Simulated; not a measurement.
# Ta2As2Fe2Ti2O6, PBE: a self-consistent calculation at fixed positions

Program: an electronic-structure code (development build), plane waves with its own PAW datasets. The cell is a stack of two films. It was generated, and needn't be a real material.

## Input

Lengths are in Å, energies in eV and positions fractional. Keys for the starting density, mixing and convergence are left out.

```yaml
crystal:
  lattice:
    - [4.474051, -0.129447, 0.015863]
    - [-2.235795, 4.375536, 0.042147]
    - [0.03833, 0.132444, 11.351088]
  atoms:
    - { symbol: Ta, position: [0.928221, 0.53931, 0.146221] }
    - { symbol: Ta, position: [0.640905, 0.896936, 0.347459] }
    - { symbol: As, position: [0.526579, 0.827069, 0.05016] }
    - { symbol: As, position: [0.299941, 0.207837, 0.25017] }
    - { symbol: Fe, position: [0.137959, 0.692825, 0.775546] }
    - { symbol: Fe, position: [0.518338, 0.44848, 0.926813] }
    - { symbol: Ti, position: [0.855553, 0.115825, 0.675882] }
    - { symbol: Ti, position: [0.409888, 0.304329, 0.507641] }
    - { symbol: O, position: [0.781066, 0.293343, 0.874934] }
    - { symbol: O, position: [0.333154, 0.405503, 0.700062] }
    - { symbol: O, position: [0.881102, 0.461959, 0.561105] }
    - { symbol: O, position: [0.870455, 0.86253, 0.822496] }
    - { symbol: O, position: [0.984628, 0.986861, 0.486305] }
    - { symbol: O, position: [0.438204, 0.954365, 0.612102] }
kpoints:
  mp_grid: { grid: [5, 4, 2], shift: [0.5, 0.5, 0.5] }
magnetization:
  spin_polarized: false
scf:
  occupations: { method: fermi_dirac }
  lower_state_search: "off"
hamiltonian:
  pseudopotentials: { kind: paw }
  xc: pbe
basis:
  ecutwfc: 420
```

## Result

- Free energy: -46935.5629 eV per cell, -3352.5402 eV per atom (its zero depends on the PAW datasets)
- Energy extrapolated to zero smearing: -46935.2818 eV per cell
- Valence electrons: 148
- k-points at the start of the run: 20
- Spin: not polarised

Electrons near each atom are the smooth valence density's integral over a sphere (radii in Å: Ta 1.40, As 1.40, Fe 1.40, Ti 1.40, O 0.95). The spheres may overlap, only waves up to 11 Å⁻¹ are summed, and the values aren't ionic charges.

| Atom | Electrons |
|---|---|
| Ta 1 | 10.82 |
| Ta 2 | 10.84 |
| As 3 | 14.04 |
| As 4 | 14.02 |
| Fe 5 | 15.64 |
| Fe 6 | 15.78 |
| Ti 7 | 11.57 |
| Ti 8 | 11.36 |
| O 9 | 5.54 |
| O 10 | 5.59 |
| O 11 | 5.57 |
| O 12 | 5.58 |
| O 13 | 5.70 |
| O 14 | 5.66 |

Long-wave Fourier components of the smooth valence density, as its integral over the cell times exp(-iG·r), in electrons:

| h k l | d, Å | Re | Im |
|---|---|---|---|
| 0 0 1 | 11.348 | 3.12 | 14.8 |
| 0 0 2 | 5.674 | -7.21 | -2.95 |
| 0 1 0 | 4.308 | -3.71 | -2.98 |
| 0 1 1 | 4.059 | -22.5 | 6.86 |
| 1 -1 0 | 4.018 | 5.31 | -0.27 |
| 0 1 -1 | 3.997 | -13.2 | 25.3 |
| 1 0 0 | 3.925 | -13.2 | 1.12 |
| 1 -1 -1 | 3.793 | -3.29 | 10.3 |
| 0 0 3 | 3.783 | -5.01 | 5.20 |
| 1 -1 1 | 3.783 | -6.09 | -10.1 |
| 1 0 1 | 3.729 | -12.2 | 17.3 |
| 1 0 -1 | 3.690 | -8.76 | -5.60 |
| 0 1 2 | 3.471 | -6.22 | -3.68 |
| 0 1 -2 | 3.393 | -3.05 | 1.08 |

This state isn't known to be the ground state.
